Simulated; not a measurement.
# Pb4O2F2H2, PBE with spin-orbit coupling: a self-consistent calculation at fixed positions

Program: an electronic-structure code (development build), plane waves with its own PAW datasets. The cell is a known structure type with other elements put in, then strained and with its atoms displaced. It was generated, and needn't be a real material.

## Input

Lengths are in Å, energies in eV and positions fractional. Keys for the starting density, mixing and convergence are left out.

```yaml
crystal:
  lattice:
    - [-5.489524, 0.079758, -0.061585]
    - [0.079825, -5.227362, -0.1471]
    - [0.027575, 2.774744, 6.273801]
  atoms:
    - { symbol: Pb, position: [0.753196, 0.881655, 0.281545] }
    - { symbol: Pb, position: [0.227308, 0.414544, 0.278148] }
    - { symbol: Pb, position: [0.791302, 0.595887, 0.693408] }
    - { symbol: Pb, position: [0.228283, 0.099847, 0.694144] }
    - { symbol: O, position: [0.003683, 0.253743, 0.492355] }
    - { symbol: O, position: [0.005148, 0.752325, 0.501984] }
    - { symbol: F, position: [0.498056, 0.252681, 0.490453] }
    - { symbol: F, position: [0.527519, 0.750327, 0.50197] }
    - { symbol: H, position: [0.761082, 0.265846, 0.999776] }
    - { symbol: H, position: [0.187396, 0.745487, 0.990991] }
kpoints:
  mp_grid: { grid: [4, 4, 3], shift: [0.0, 0.5, 0.0] }
magnetization:
  noncollinear: true
  spin_orbit: true
scf:
  occupations: { method: fermi_dirac }
hamiltonian:
  pseudopotentials: { kind: paw_fr }
  xc: pbe
basis:
  ecutwfc: 420
```

## Result

- Free energy: -50559.6339 eV per cell, -5055.9634 eV per atom (its zero depends on the PAW datasets)
- Energy extrapolated to zero smearing: -50559.6338 eV per cell
- Valence electrons: 84
- k-points at the start of the run: 24
- Spin: spinor wavefunctions, with every site's spin moment under 0.01 μB

Electrons near each atom are the smooth valence density's integral over a sphere (radii in Å: Pb 1.40, O 0.95, F 0.96, H 0.66). The spheres may overlap, only waves up to 11 Å⁻¹ are summed, and the values aren't ionic charges.

| Atom | Electrons |
|---|---|
| Pb 1 | 11.96 |
| Pb 2 | 11.97 |
| Pb 3 | 12.13 |
| Pb 4 | 12.07 |
| O 5 | 5.72 |
| O 6 | 5.77 |
| F 7 | 6.73 |
| F 8 | 6.75 |
| H 9 | 0.54 |
| H 10 | 0.55 |

Long-wave Fourier components of the smooth valence density, as its integral over the cell times exp(-iG·r), in electrons:

| h k l | d, Å | Re | Im |
|---|---|---|---|
| 0 0 1 | 6.192 | -34.7 | -1.43 |
| 1 0 0 | 5.487 | 4.79 | 0.68 |
| 0 1 -1 | 4.907 | -0.88 | -1.58 |
| 0 1 0 | 4.719 | -1.73 | 1.48 |
| 1 0 -1 | 4.155 | 0.29 | -2.91 |
| 1 0 1 | 4.060 | 0.90 | 1.29 |
| 1 -1 1 | 3.694 | 20.6 | 1.33 |
| 1 -1 0 | 3.644 | 18.2 | -0.62 |
| 1 1 -1 | 3.622 | -17.6 | 1.30 |
| 1 1 0 | 3.514 | -21.3 | 0.24 |
| 0 1 -2 | 3.328 | 0.32 | -1.00 |
| 0 1 1 | 3.155 | 0.78 | 0.59 |
| 0 0 2 | 3.096 | -4.31 | -3.40 |
| 1 -1 2 | 2.846 | -24.6 | -4.09 |

This state isn't known to be the ground state.
